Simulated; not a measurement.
# Ti2Co4O8, PBE +U: a self-consistent calculation at fixed positions

Program: an electronic-structure code (development build), plane waves with its own PAW datasets. The cell is a known structure type with other elements put in, at an estimated volume. It was generated, and needn't be a real material.

## Input

Lengths are in Å, energies in eV and positions fractional. Keys for the starting density, mixing and convergence are left out.

```yaml
crystal:
  lattice:
    - [0.0, 4.12014925, 4.12014925]
    - [4.12014925, 0.0, 4.12014925]
    - [4.12014925, 4.12014925, 0.0]
  atoms:
    - { symbol: Ti, position: [0.125, 0.125, 0.125], spin: 1.0 }
    - { symbol: Ti, position: [0.875, 0.875, 0.875], spin: 1.0 }
    - { symbol: Co, position: [0.5, 0.5, 0.5], spin: 3.0 }
    - { symbol: Co, position: [0.0, 0.5, 0.5], spin: 3.0 }
    - { symbol: Co, position: [0.5, 0.5, 0.0], spin: 3.0 }
    - { symbol: Co, position: [0.5, 0.0, 0.5], spin: 3.0 }
    - { symbol: O, position: [0.2612, 0.2612, 0.2612], spin: 0.0 }
    - { symbol: O, position: [0.2836, 0.7388, 0.7388], spin: 0.0 }
    - { symbol: O, position: [0.2612, 0.2612, 0.7164], spin: 0.0 }
    - { symbol: O, position: [0.7388, 0.2836, 0.7388], spin: 0.0 }
    - { symbol: O, position: [0.7164, 0.2612, 0.2612], spin: 0.0 }
    - { symbol: O, position: [0.7388, 0.7388, 0.7388], spin: 0.0 }
    - { symbol: O, position: [0.2612, 0.7164, 0.2612], spin: 0.0 }
    - { symbol: O, position: [0.7388, 0.7388, 0.2836], spin: 0.0 }
kpoints:
  mp_grid: { grid: [4, 4, 4], shift: [0.0, 0.0, 0.0] }
magnetization:
  spin_polarized: true
scf:
  occupations: { method: fermi_dirac }
hamiltonian:
  pseudopotentials: { kind: paw }
  xc: pbe
  hubbard:
    projectors: all-electron-ortho-atomic
    sites:
      - { species: Co, l: d, u_eff: 6.78 }
      - { species: Ti, l: d, u_eff: 5.25 }
basis:
  ecutwfc: 420
```

## Result

- Free energy: -30028.9773 eV per cell, -2144.9270 eV per atom (its zero depends on the PAW datasets)
- Energy extrapolated to zero smearing: -30028.9773 eV per cell
- Valence electrons: 140
- k-points at the start of the run: 36 (the crystal's symmetry wasn't imposed)
- Spin: collinear
- Total spin moment of the cell: about 12.0 μB

Electrons near each atom are the smooth valence density's integral over a sphere (radii in Å: Ti 1.40, Co 1.39, O 0.95). The spheres may overlap, only waves up to 11 Å⁻¹ are summed, and the values aren't ionic charges. The spin moments are the program's own, from other spheres that don't overlap.

| Atom | Electrons | Spin moment, μB |
|---|---|---|
| Ti 1 | 11.38 | 0.24 |
| Ti 2 | 11.38 | 0.24 |
| Co 3 | 17.33 | 2.52 |
| Co 4 | 17.33 | 2.52 |
| Co 5 | 17.33 | 2.52 |
| Co 6 | 17.33 | 2.52 |
| O 7 | 5.81 | 0.02 |
| O 8 | 5.81 | 0.03 |
| O 9 | 5.82 | 0.04 |
| O 10 | 5.82 | 0.04 |
| O 11 | 5.81 | 0.03 |
| O 12 | 5.81 | 0.02 |
| O 13 | 5.82 | 0.04 |
| O 14 | 5.82 | 0.04 |

Long-wave Fourier components of the smooth valence density, as its integral over the cell times exp(-iG·r), in electrons:

| h k l | d, Å | Re | Im |
|---|---|---|---|
| 0 0 1 | 4.758 | -20.9 | 0.00 |
| 0 1 0 | 4.758 | -20.9 | 0.00 |
| 1 0 0 | 4.758 | -20.9 | 0.00 |
| 1 1 1 | 4.758 | 20.9 | 0.00 |
| 0 1 1 | 4.120 | -0.03 | 0.00 |
| 0 1 -1 | 2.913 | 14.5 | 0.00 |
| 1 0 -1 | 2.913 | 14.6 | 0.00 |
| 1 1 2 | 2.913 | -14.6 | 0.00 |
| 1 2 1 | 2.913 | -14.5 | 0.00 |
| 1 -1 0 | 2.913 | 14.6 | 0.00 |
| 2 1 1 | 2.913 | -14.5 | 0.00 |
| 0 1 2 | 2.485 | -30.0 | 0.00 |
| 0 2 1 | 2.485 | -30.0 | 0.00 |
| 1 0 2 | 2.485 | -30.0 | 0.00 |

This state isn't known to be the ground state.
